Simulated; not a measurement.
# Cr2O4, a composed functional: a self-consistent calculation at fixed positions

Program: an electronic-structure code (development build), plane waves with its own PAW datasets. The cell is a known structure type with other elements put in, at an estimated volume. It was generated, and needn't be a real material.

## Input

Lengths are in Å, energies in eV and positions fractional. Keys for the starting density, mixing and convergence are left out.

```yaml
crystal:
  lattice:
    - [4.43634, 0.0, 0.0]
    - [0.0, 4.43634, 0.0]
    - [0.0, 0.0, 3.138649]
  atoms:
    - { symbol: Cr, position: [0.0, 0.0, 0.0] }
    - { symbol: Cr, position: [0.5, 0.5, 0.5] }
    - { symbol: O, position: [0.3081, 0.3081, 0.0] }
    - { symbol: O, position: [0.1919, 0.8081, 0.5] }
    - { symbol: O, position: [0.6919, 0.6919, 0.0] }
    - { symbol: O, position: [0.8081, 0.1919, 0.5] }
kpoints:
  mp_grid: { grid: [3, 3, 4], shift: [0, 0, 0] }
magnetization:
  spin_polarized: false
scf:
  occupations: { method: fermi_dirac }
hamiltonian:
  pseudopotentials: { kind: paw }
  xc: { exchange: pbesol, correlation: pbesol, exx: { coeff: 0.351 } }
basis:
  ecutwfc: 420
```

## Result

The hybrid ran on the mesh above. Its free energy and density were then corrected to a 4×4×6 mesh, by adding the change that a PBEsol run showed between the two meshes.

- Free energy: -8969.3350 eV per cell, -1494.8892 eV per atom (its zero depends on the PAW datasets)
- Valence electrons: 52
- k-points at the start of the run: 9
- Spin: not polarised

Electrons near each atom are the smooth valence density's integral over a sphere (radii in Å: Cr 1.40, O 0.95). The spheres may overlap, only waves up to 11 Å⁻¹ are summed, and the values aren't ionic charges.

| Atom | Electrons |
|---|---|
| Cr 1 | 14.02 |
| Cr 2 | 14.02 |
| O 3 | 5.71 |
| O 4 | 5.71 |
| O 5 | 5.71 |
| O 6 | 5.71 |

Long-wave Fourier components of the smooth valence density, as its integral over the cell times exp(-iG·r), in electrons:

| h k l | d, Å | Re | Im |
|---|---|---|---|
| 1 1 0 | 3.137 | 20.9 | 0.00 |
| 1 -1 0 | 3.137 | 20.9 | 0.00 |
| 0 1 1 | 2.562 | 10.5 | 0.00 |
| 0 1 -1 | 2.562 | 10.5 | 0.00 |
| 1 0 1 | 2.562 | 10.5 | 0.00 |
| 1 0 -1 | 2.562 | 10.5 | 0.00 |
| 1 1 1 | 2.219 | -11.8 | 0.00 |
| 1 1 -1 | 2.219 | -11.8 | 0.00 |
| 1 -1 1 | 2.219 | 11.8 | 0.00 |
| 1 -1 -1 | 2.219 | 11.8 | 0.00 |
| 0 2 0 | 2.218 | 4.24 | 0.00 |
| 2 0 0 | 2.218 | 4.24 | 0.00 |
| 1 2 0 | 1.984 | 7.73 | 0.00 |
| 1 -2 0 | 1.984 | -7.73 | 0.00 |

This state isn't known to be the ground state.
